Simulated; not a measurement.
# PdCd2, r2SCAN with spin-orbit coupling: a self-consistent calculation at fixed positions

Program: an electronic-structure code (development build), plane waves with its own PAW datasets. The cell is a known structure type with other elements put in, at an estimated volume. It was generated, and needn't be a real material.

## Input

Lengths are in Å, energies in eV and positions fractional. Keys for the starting density, mixing and convergence are left out.

```yaml
crystal:
  lattice:
    - [1.779231, 3.081716, 0.0]
    - [-1.779231, 3.081716, 0.0]
    - [0.0, -2.054474, 5.853996]
  atoms:
    - { symbol: Pd, position: [0.0, 0.0, 0.0] }
    - { symbol: Cd, position: [0.255, 0.255, 0.765] }
    - { symbol: Cd, position: [0.745, 0.745, 0.235] }
kpoints:
  mp_grid: { grid: [6, 6, 3], shift: [0.5, 0.5, 0.5] }
magnetization:
  noncollinear: true
  spin_orbit: true
scf:
  occupations: { method: fermi_dirac }
hamiltonian:
  pseudopotentials: { kind: paw_fr }
  xc: r2scan
basis:
  ecutwfc: 500
```

## Result

- Free energy: -23497.6572 eV per cell, -7832.5524 eV per atom (its zero depends on the PAW datasets)
- Energy extrapolated to zero smearing: -23497.6388 eV per cell
- Valence electrons: 58
- k-points at the start of the run: 33
- Spin: spinor wavefunctions, with every site's spin moment under 0.01 μB

Electrons near each atom are the smooth valence density's integral over a sphere (radii in Å: Pd 1.40, Cd 1.40). The spheres may overlap, only waves up to 11 Å⁻¹ are summed, and the values aren't ionic charges.

| Atom | Electrons |
|---|---|
| Pd 1 | 17.79 |
| Cd 2 | 18.95 |
| Cd 3 | 18.95 |

Long-wave Fourier components of the smooth valence density, as its integral over the cell times exp(-iG·r), in electrons:

| h k l | d, Å | Re | Im |
|---|---|---|---|
| 0 0 1 | 5.854 | 19.3 | 0.00 |
| 0 1 0 | 3.035 | 10.9 | 0.00 |
| 1 1 -1 | 3.035 | 11.0 | 0.00 |
| 1 0 0 | 3.035 | 10.9 | 0.00 |
| 0 0 2 | 2.927 | -14.6 | 0.00 |
| 0 1 -1 | 2.908 | -14.8 | 0.00 |
| 1 1 0 | 2.908 | -14.8 | 0.00 |
| 1 0 -1 | 2.908 | -14.8 | 0.00 |
| 0 1 1 | 2.522 | 33.3 | 0.00 |
| 1 1 -2 | 2.522 | 33.3 | 0.00 |
| 1 0 1 | 2.522 | 33.3 | 0.00 |
| 0 1 -2 | 2.317 | 5.59 | 0.00 |
| 1 0 -2 | 2.317 | 5.59 | 0.00 |
| 1 1 1 | 2.317 | 5.58 | 0.00 |

This state isn't known to be the ground state.
